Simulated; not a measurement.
# P2Yb2La, PBE +U: a self-consistent calculation at fixed positions

Program: an electronic-structure code (development build), plane waves with its own PAW datasets. The cell is a known structure type with other elements put in, at an estimated volume. It was generated, and needn't be a real material.

## Input

Lengths are in Å, energies in eV and positions fractional. Keys for the starting density, mixing and convergence are left out.

```yaml
crystal:
  lattice:
    - [2.188857, 3.791211, 0.0]
    - [-2.188857, 3.791211, 0.0]
    - [0.0, 0.0, 7.030643]
  atoms:
    - { symbol: P, position: [0.3333, 0.3334, 0.2645] }
    - { symbol: P, position: [0.6667, 0.6666, 0.7355] }
    - { symbol: Yb, position: [0.3333, 0.3334, 0.637] }
    - { symbol: Yb, position: [0.6667, 0.6666, 0.363] }
    - { symbol: La, position: [0.0, 0.0, 0.0] }
kpoints:
  mp_grid: { grid: [5, 5, 3], shift: [0.0, 0.0, 0.0] }
magnetization:
  spin_polarized: false
scf:
  occupations: { method: fermi_dirac }
hamiltonian:
  pseudopotentials: { kind: paw }
  xc: pbe
  hubbard:
    projectors: all-electron-ortho-atomic
    sites: [{ species: La, l: d, u_eff: 3.44 }]
basis:
  ecutwfc: 420
```

## Result

- Free energy: -35353.6695 eV per cell, -7070.7339 eV per atom (its zero depends on the PAW datasets)
- Energy extrapolated to zero smearing: -35353.5600 eV per cell
- Valence electrons: 69
- k-points at the start of the run: 24
- Spin: not polarised

Electrons near each atom are the smooth valence density's integral over a sphere (radii in Å: P 1.39, Yb 1.40, La 1.40). The spheres may overlap, only waves up to 11 Å⁻¹ are summed, and the values aren't ionic charges.

| Atom | Electrons |
|---|---|
| P 1 | 4.85 |
| P 2 | 4.85 |
| Yb 3 | 22.36 |
| Yb 4 | 22.36 |
| La 5 | 8.15 |

Eigenvalues of the Hubbard occupation matrices (for one spin):

- La 5 5d: 0.15 0.16 0.16 0.22 0.22

Long-wave Fourier components of the smooth valence density, as its integral over the cell times exp(-iG·r), in electrons:

| h k l | d, Å | Re | Im |
|---|---|---|---|
| 0 0 1 | 7.031 | -20.7 | 0.00 |
| 0 1 0 | 3.791 | -15.8 | 0.00 |
| 1 1 0 | 3.791 | -15.8 | 0.00 |
| 1 0 0 | 3.791 | -15.8 | 0.00 |
| 0 0 2 | 3.515 | -5.31 | 0.00 |
| 0 1 1 | 3.337 | 35.2 | 0.00 |
| 0 1 -1 | 3.337 | -2.62 | 0.00 |
| 1 0 1 | 3.337 | 35.2 | 0.00 |
| 1 0 -1 | 3.337 | -2.64 | 0.00 |
| 1 1 1 | 3.337 | -2.64 | 0.00 |
| 1 1 -1 | 3.337 | 35.2 | 0.00 |
| 0 1 2 | 2.578 | -18.6 | 0.00 |
| 0 1 -2 | 2.578 | 31.6 | 0.00 |
| 1 0 2 | 2.578 | -18.6 | 0.00 |

This state isn't known to be the ground state.
